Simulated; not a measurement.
# LuSe, a composed functional: a self-consistent calculation at fixed positions

Program: an electronic-structure code (development build), plane waves with its own PAW datasets. The cell is a known structure type with other elements put in, then strained and with its atoms displaced. It was generated, and needn't be a real material.

## Input

Lengths are in Å, energies in eV and positions fractional. Keys for the starting density, mixing and convergence are left out.

```yaml
crystal:
  lattice:
    - [0.024668, 2.802453, 3.045348]
    - [2.756914, 0.101503, 2.968512]
    - [2.761344, 2.730047, 0.097074]
  atoms:
    - { symbol: Lu, position: [0.002831, 0.990708, 0.003576] }
    - { symbol: Se, position: [0.492989, 0.479672, 0.517023] }
kpoints:
  mp_grid: { grid: [6, 6, 6], shift: [0.5, 0.0, 0.0] }
magnetization:
  spin_polarized: false
scf:
  occupations: { method: methfessel_paxton, width: 0.0665 }
  lower_state_search: "off"
hamiltonian:
  pseudopotentials: { kind: paw }
  xc: { exchange: { rpw86: 0.4, slater: 0.6 }, correlation: pbe }
basis:
  ecutwfc: 420
```

## Result

- Free energy: -19978.3904 eV per cell, -9989.1952 eV per atom (its zero depends on the PAW datasets)
- Energy extrapolated to zero smearing: -19978.3902 eV per cell
- Valence electrons: 41
- k-points at the start of the run: 108
- Spin: not polarised

Electrons near each atom are the smooth valence density's integral over a sphere (radii in Å: Lu 1.40, Se 1.40). The spheres may overlap, only waves up to 11 Å⁻¹ are summed, and the values aren't ionic charges.

| Atom | Electrons |
|---|---|
| Lu 1 | 22.99 |
| Se 2 | 15.26 |

Long-wave Fourier components of the smooth valence density, as its integral over the cell times exp(-iG·r), in electrons:

| h k l | d, Å | Re | Im |
|---|---|---|---|
| 1 1 1 | 3.317 | 6.59 | -0.43 |
| 1 0 0 | 3.278 | 6.53 | -0.83 |
| 0 0 1 | 3.173 | 6.48 | 0.81 |
| 0 1 0 | 3.164 | 6.48 | -0.41 |
| 1 1 0 | 2.954 | 27.7 | 2.53 |
| 0 1 1 | 2.747 | 26.4 | 0.80 |
| 1 0 1 | 2.712 | 26.2 | -1.28 |
| 2 1 1 | 2.062 | 20.9 | 0.88 |
| 1 2 1 | 2.018 | 20.4 | 2.48 |
| 1 0 -1 | 2.005 | 20.3 | 1.24 |
| 1 1 2 | 1.940 | 19.6 | -0.37 |
| 0 1 -1 | 1.939 | 19.4 | 2.74 |
| 1 -1 0 | 1.920 | 19.4 | -1.53 |
| 2 2 1 | 1.792 | 4.36 | -0.96 |

This state isn't known to be the ground state.
